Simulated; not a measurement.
# Y4F4S4, a composed functional +U: a self-consistent calculation at fixed positions

Program: an electronic-structure code (development build), plane waves with its own PAW datasets. The cell matches entry 1521891 of the Crystallography Open Database, at 1.028 times its volume per atom.

## Input

Lengths are in Å, energies in eV and positions fractional. Keys for the starting density, mixing and convergence are left out.

```yaml
crystal:
  lattice:
    - [4.088327, 0.0, 0.0]
    - [-2.044163, 3.540596, 0.0]
    - [0.0, 0.0, 16.822355]
  atoms:
    - { symbol: "Y", position: [0.3333, 0.6667, 0.25] }
    - { symbol: "Y", position: [0.6666, 0.3333, 0.75] }
    - { symbol: F, position: [0.3333, 0.6667, 0.75] }
    - { symbol: F, position: [0.6666, 0.3333, 0.25] }
    - { symbol: S, position: [0.3333, 0.6667, 0.08523] }
    - { symbol: S, position: [0.6666, 0.3333, 0.58523] }
    - { symbol: S, position: [0.3333, 0.6667, 0.41477] }
    - { symbol: S, position: [0.6667, 0.3334, 0.91477] }
    - { symbol: F, position: [0.0, 0.0, 0.25] }
    - { symbol: F, position: [0.0, 0.0, 0.75] }
    - { symbol: "Y", position: [0.0, 0.0, 0.0] }
    - { symbol: "Y", position: [0.0, 0.0, 0.5] }
kpoints:
  mp_grid: { grid: [5, 5, 1], shift: [0.0, 0.0, 0.5] }
magnetization:
  spin_polarized: false
scf:
  occupations: { method: fermi_dirac }
  lower_state_search: "off"
hamiltonian:
  pseudopotentials: { kind: paw }
  xc: { exchange: r2scan, correlation: pbe }
  hubbard:
    projectors: all-electron-ortho-atomic
    sites: [{ species: "Y", l: d, u_eff: 4.68 }]
basis:
  ecutwfc: 500
```

## Result

- Free energy: -22318.1567 eV per cell, -1859.8464 eV per atom (its zero depends on the PAW datasets)
- Energy extrapolated to zero smearing: -22318.1567 eV per cell
- Valence electrons: 96
- k-points at the start of the run: 13
- Spin: not polarised

Electrons near each atom are the smooth valence density's integral over a sphere (radii in Å: Y 1.40, F 0.96, S 1.32). The spheres may overlap, only waves up to 11 Å⁻¹ are summed, and the values aren't ionic charges.

| Atom | Electrons |
|---|---|
| Y 1 | 8.58 |
| Y 2 | 8.58 |
| F 3 | 6.82 |
| F 4 | 6.82 |
| S 5 | 5.55 |
| S 6 | 5.55 |
| S 7 | 5.55 |
| S 8 | 5.55 |
| F 9 | 6.82 |
| F 10 | 6.82 |
| Y 11 | 8.64 |
| Y 12 | 8.64 |

Eigenvalues of the Hubbard occupation matrices (for one spin):

- Y 1 4d: 0.06 0.06 0.11 0.11 0.19
- Y 2 4d: 0.06 0.06 0.11 0.11 0.19
- Y 11 4d: 0.06 0.07 0.07 0.23 0.23
- Y 12 4d: 0.06 0.07 0.07 0.23 0.23

Long-wave Fourier components of the smooth valence density, as its integral over the cell times exp(-iG·r), in electrons:

| h k l | d, Å | Re | Im |
|---|---|---|---|
| 0 0 2 | 8.411 | -16.7 | 0.00 |
| 0 0 4 | 4.206 | 43.9 | 0.00 |
| 0 1 0 | 3.541 | 5.02 | 0.00 |
| 1 0 0 | 3.541 | 5.01 | 0.00 |
| 1 -1 0 | 3.541 | 5.01 | -0.01 |
| 0 1 1 | 3.465 | 5.98 | 0.00 |
| 0 1 -1 | 3.465 | -5.99 | 0.00 |
| 1 0 1 | 3.465 | -5.98 | 0.00 |
| 1 0 -1 | 3.465 | 5.99 | 0.00 |
| 1 -1 1 | 3.465 | 5.99 | 0.00 |
| 1 -1 -1 | 3.465 | -5.99 | 0.00 |
| 0 1 2 | 3.263 | 8.04 | 0.00 |
| 0 1 -2 | 3.263 | 8.04 | 0.00 |
| 1 0 2 | 3.263 | 8.04 | 0.00 |

This state isn't known to be the ground state.
